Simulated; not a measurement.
# Co4ZrZn, PBE: a self-consistent calculation at fixed positions

Program: an electronic-structure code (development build), plane waves with its own PAW datasets. The cell is a known structure type with other elements put in, then strained and with its atoms displaced. It was generated, and needn't be a real material.

## Input

Lengths are in Å, energies in eV and positions fractional. Keys for the starting density, mixing and convergence are left out.

```yaml
crystal:
  lattice:
    - [-0.012073, 3.422848, 3.396312]
    - [3.413781, 0.01557, 3.36867]
    - [3.411258, 3.392682, 0.018093]
  atoms:
    - { symbol: Co, position: [0.619565, 0.636013, 0.624486] }
    - { symbol: Co, position: [0.135721, 0.639035, 0.623316] }
    - { symbol: Co, position: [0.624711, 0.616228, 0.140871] }
    - { symbol: Co, position: [0.623884, 0.127537, 0.610526] }
    - { symbol: Zr, position: [0.994888, 0.001467, 0.006681] }
    - { symbol: Zn, position: [0.246329, 0.253032, 0.25434] }
kpoints:
  mp_grid: { grid: [5, 5, 5], shift: [0.0, 0.0, 0.0] }
magnetization:
  spin_polarized: false
scf:
  occupations: { method: fermi_dirac }
  lower_state_search: "off"
hamiltonian:
  pseudopotentials: { kind: paw }
  xc: pbe
basis:
  ecutwfc: 420
```

## Result

- Free energy: -28008.7196 eV per cell, -4668.1199 eV per atom (its zero depends on the PAW datasets)
- Energy extrapolated to zero smearing: -28008.5650 eV per cell
- Valence electrons: 92
- k-points at the start of the run: 63
- Spin: not polarised

Electrons near each atom are the smooth valence density's integral over a sphere (radii in Å: Co 1.39, Zr 1.40, Zn 1.40). The spheres may overlap, only waves up to 11 Å⁻¹ are summed, and the values aren't ionic charges.

| Atom | Electrons |
|---|---|
| Co 1 | 17.05 |
| Co 2 | 17.04 |
| Co 3 | 17.06 |
| Co 4 | 17.06 |
| Zr 5 | 10.11 |
| Zn 6 | 11.42 |

Long-wave Fourier components of the smooth valence density, as its integral over the cell times exp(-iG·r), in electrons:

| h k l | d, Å | Re | Im |
|---|---|---|---|
| 1 0 0 | 3.950 | -13.2 | 9.61 |
| 1 1 1 | 3.931 | -12.7 | -9.70 |
| 0 1 0 | 3.907 | -11.5 | 11.1 |
| 0 0 1 | 3.903 | -14.6 | 8.05 |
| 0 1 1 | 3.418 | -4.57 | 0.08 |
| 1 0 1 | 3.400 | 1.65 | -0.04 |
| 1 1 0 | 3.373 | 0.22 | -0.01 |
| 1 -1 0 | 2.416 | 11.6 | 0.56 |
| 2 1 1 | 2.411 | 11.9 | 2.90 |
| 1 1 2 | 2.405 | 11.5 | 1.68 |
| 1 0 -1 | 2.404 | 11.7 | -0.16 |
| 1 2 1 | 2.398 | 11.4 | -2.46 |
| 0 1 -1 | 2.378 | 11.6 | -2.20 |
| 1 -1 -1 | 2.064 | 17.5 | 19.9 |

This state isn't known to be the ground state.
